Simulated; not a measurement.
# Ir3Hf, r2SCAN0: a self-consistent calculation at fixed positions

Program: an electronic-structure code (development build), plane waves with its own PAW datasets. The cell is strained, with displaced atoms. It was generated, and needn't be a real material.

## Input

Lengths are in Å, energies in eV and positions fractional. Keys for the starting density, mixing and convergence are left out.

```yaml
crystal:
  lattice:
    - [3.944636, -0.063986, 0.039754]
    - [-0.063986, 3.996523, 0.003104]
    - [0.039754, 0.003104, 3.880942]
  atoms:
    - { symbol: Ir, position: [0.003593, 0.406725, 0.469258], spin: 1.0 }
    - { symbol: Ir, position: [0.514913, 0.060251, 0.466337], spin: 1.0 }
    - { symbol: Ir, position: [0.415753, 0.520078, 0.980232], spin: 1.0 }
    - { symbol: Hf, position: [0.958092, 0.970866, 0.936352] }
kpoints:
  mp_grid: { grid: [3, 3, 3], shift: [0, 0, 0] }
magnetization:
  spin_polarized: true
scf:
  occupations: { method: gaussian, width: 0.0158 }
hamiltonian:
  pseudopotentials: { kind: paw }
  xc: r2scan0
basis:
  ecutwfc: 500
```

## Result

The hybrid ran on the mesh above. Its free energy and density were then corrected to a 5×5×5 mesh, by adding the change that an r2SCAN run showed between the two meshes.

- Free energy: -51564.3380 eV per cell, -12891.0845 eV per atom (its zero depends on the PAW datasets)
- Valence electrons: 77
- k-points at the start of the run: 14
- Spin: collinear
- Total spin moment of the cell: about 0.0 μB

Electrons near each atom are the smooth valence density's integral over a sphere (radii in Å: Ir 1.40, Hf 1.40). The spheres may overlap, only waves up to 11 Å⁻¹ are summed, and the values aren't ionic charges. The spin moments are the program's own, from other spheres that don't overlap.

| Atom | Electrons | Spin moment, μB |
|---|---|---|
| Ir 1 | 16.57 | 0.01 |
| Ir 2 | 16.49 | 0.01 |
| Ir 3 | 16.32 | 0.03 |
| Hf 4 | 24.40 | 0.00 |

Long-wave Fourier components of the smooth valence density, as its integral over the cell times exp(-iG·r), in electrons:

| h k l | d, Å | Re | Im |
|---|---|---|---|
| 0 1 0 | 3.995 | 8.86 | -6.19 |
| 1 0 0 | 3.942 | 8.86 | -0.11 |
| 0 0 1 | 3.880 | 6.73 | 4.46 |
| 1 -1 0 | 2.853 | 7.39 | 9.97 |
| 1 0 1 | 2.794 | 5.75 | 4.04 |
| 0 1 1 | 2.786 | 2.00 | 17.2 |
| 0 1 -1 | 2.781 | 8.00 | 7.39 |
| 1 1 0 | 2.762 | 7.37 | 9.93 |
| 1 0 -1 | 2.738 | 7.60 | -6.64 |
| 1 -1 1 | 2.313 | 30.5 | 12.1 |
| 1 -1 -1 | 2.284 | 31.3 | -5.38 |
| 1 1 1 | 2.267 | 27.1 | 16.9 |
| 1 1 -1 | 2.234 | 31.8 | 0.71 |
| 0 2 0 | 1.998 | 22.9 | 4.14 |

This state isn't known to be the ground state.
